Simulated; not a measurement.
# Cu2P2Th, PBE: a self-consistent calculation at fixed positions

Program: an electronic-structure code (development build), plane waves with its own PAW datasets. The cell is a crystal's, with a point defect. It was generated, and needn't be a real material.

## Input

Lengths are in Å, energies in eV and positions fractional. Keys for the starting density, mixing and convergence are left out.

```yaml
crystal:
  lattice:
    - [1.988772, 3.481579, -0.005104]
    - [-1.949005, 3.458619, -0.018622]
    - [0.02171, -0.022, 6.353467]
  atoms:
    - { symbol: Cu, position: [0.351568, 0.298405, 0.293335] }
    - { symbol: P, position: [0.730665, 0.59315, 0.714036] }
    - { symbol: P, position: [0.316325, 0.385672, 0.628053] }
    - { symbol: Cu, position: [0.707196, 0.662882, 0.39884] }
    - { symbol: Th, position: [0.040144, 0.980521, 0.964875] }
kpoints:
  mp_grid: { grid: [5, 5, 3], shift: [0.0, 0.0, 0.5] }
magnetization:
  spin_polarized: false
scf:
  occupations: { method: fermi_dirac }
  lower_state_search: "off"
hamiltonian:
  pseudopotentials: { kind: paw }
  xc: pbe
basis:
  ecutwfc: 420
```

## Result

- Free energy: -27994.7461 eV per cell, -5598.9492 eV per atom (its zero depends on the PAW datasets)
- Energy extrapolated to zero smearing: -27994.7117 eV per cell
- Valence electrons: 60
- k-points at the start of the run: 38
- Spin: not polarised

Electrons near each atom are the smooth valence density's integral over a sphere (radii in Å: Cu 1.40, P 1.39, Th 1.40). The spheres may overlap, only waves up to 11 Å⁻¹ are summed, and the values aren't ionic charges.

| Atom | Electrons |
|---|---|
| Cu 1 | 18.92 |
| P 2 | 5.56 |
| P 3 | 5.13 |
| Cu 4 | 19.01 |
| Th 5 | 8.68 |

Long-wave Fourier components of the smooth valence density, as its integral over the cell times exp(-iG·r), in electrons:

| h k l | d, Å | Re | Im |
|---|---|---|---|
| 0 0 1 | 6.353 | -13.9 | -18.9 |
| 1 1 0 | 3.470 | -16.5 | 0.68 |
| 1 0 0 | 3.442 | -9.71 | 1.48 |
| 0 1 0 | 3.408 | -11.4 | -1.20 |
| 0 0 2 | 3.177 | -6.46 | 21.0 |
| 1 1 -1 | 3.054 | 9.13 | -9.92 |
| 1 1 1 | 3.036 | 20.2 | 18.1 |
| 1 0 1 | 3.030 | 6.30 | 2.47 |
| 1 0 -1 | 3.023 | 12.9 | -19.2 |
| 0 1 -1 | 3.015 | 18.5 | -12.4 |
| 0 1 1 | 2.991 | 5.90 | 1.81 |
| 1 1 -2 | 2.351 | 1.83 | -0.23 |
| 1 0 2 | 2.337 | 0.65 | 5.27 |
| 1 1 2 | 2.335 | 10.0 | -21.9 |

This state isn't known to be the ground state.
